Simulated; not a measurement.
# Cu6P2Se8, r2SCAN: a self-consistent calculation at fixed positions

Program: an electronic-structure code (development build), plane waves with its own PAW datasets. The cell is a slab in vacuum. It was generated, and needn't be a real material.

## Input

Lengths are in Å, energies in eV and positions fractional. Keys for the starting density, mixing and convergence are left out.

```yaml
crystal:
  lattice:
    - [6.774554, 0.0, 0.0]
    - [-0.300365, -7.576939, 0.0]
    - [0.0, 0.0, 19.46842]
  atoms:
    - { symbol: Cu, position: [0.194282, 0.054256, 0.289924] }
    - { symbol: Cu, position: [0.863702, 0.513941, 0.109252] }
    - { symbol: Cu, position: [0.34632, 0.242135, 0.111199] }
    - { symbol: Cu, position: [0.663729, 0.30169, 0.264209] }
    - { symbol: Cu, position: [0.360739, 0.763753, 0.113775] }
    - { symbol: Cu, position: [0.678838, 0.815573, 0.283597] }
    - { symbol: P, position: [0.831207, 0.002877, 0.113139] }
    - { symbol: P, position: [0.182811, 0.574118, 0.257266] }
    - { symbol: Se, position: [0.809201, 0.048187, 0.2338] }
    - { symbol: Se, position: [0.13046, 0.530704, 0.063931] }
    - { symbol: Se, position: [0.158325, 0.009413, 0.07753] }
    - { symbol: Se, position: [0.862151, 0.524543, 0.225258] }
    - { symbol: Se, position: [0.345911, 0.302153, 0.241071] }
    - { symbol: Se, position: [0.679039, 0.265701, 0.071802] }
    - { symbol: Se, position: [0.30193, 0.782391, 0.219115] }
    - { symbol: Se, position: [0.698604, 0.764223, 0.065965] }
kpoints:
  mp_grid: { grid: [3, 3, 1], shift: [0.5, 0.0, 0.0] }
magnetization:
  spin_polarized: false
scf:
  occupations: { method: fermi_dirac }
  lower_state_search: "off"
hamiltonian:
  pseudopotentials: { kind: paw }
  xc: r2scan
basis:
  ecutwfc: 500
```

## Result

- Free energy: -85126.1102 eV per cell, -5320.3819 eV per atom (its zero depends on the PAW datasets)
- Energy extrapolated to zero smearing: -85125.9968 eV per cell
- Valence electrons: 252
- k-points at the start of the run: 5
- Spin: not polarised

Electrons near each atom are the smooth valence density's integral over a sphere (radii in Å: Cu 1.40, P 1.39, Se 1.40). The spheres may overlap, only waves up to 11 Å⁻¹ are summed, and the values aren't ionic charges.

| Atom | Electrons |
|---|---|
| Cu 1 | 18.23 |
| Cu 2 | 19.29 |
| Cu 3 | 18.52 |
| Cu 4 | 18.87 |
| Cu 5 | 18.82 |
| Cu 6 | 18.35 |
| P 7 | 4.65 |
| P 8 | 5.20 |
| Se 9 | 15.27 |
| Se 10 | 15.29 |
| Se 11 | 15.14 |
| Se 12 | 15.28 |
| Se 13 | 15.23 |
| Se 14 | 15.05 |
| Se 15 | 15.72 |
| Se 16 | 15.16 |

Long-wave Fourier components of the smooth valence density, as the integral over the cell of the density times exp(-iG·r), in electrons:

| h k l | d, Å | Re | Im |
|---|---|---|---|
| 0 0 1 | 19.468 | 102 | -189 |
| 0 0 2 | 9.734 | -65.3 | -101 |
| 0 1 0 | 7.577 | 1.00 | -3.05 |
| 0 1 1 | 7.061 | -20.3 | -1.38 |
| 0 1 -1 | 7.061 | -9.39 | 10.1 |
| 1 0 0 | 6.769 | -8.13 | 2.37 |
| 0 0 3 | 6.489 | -7.80 | -3.43 |
| 1 0 1 | 6.394 | 5.68 | 4.25 |
| 1 0 -1 | 6.394 | -1.85 | -15.0 |
| 0 1 2 | 5.979 | -9.62 | 29.7 |
| 0 1 -2 | 5.979 | -19.1 | -10.3 |
| 1 0 2 | 5.558 | 0.83 | -9.05 |
| 1 0 -2 | 5.558 | 20.9 | -8.62 |
| 1 -1 0 | 5.150 | -9.58 | -27.3 |

This state isn't known to be the ground state.
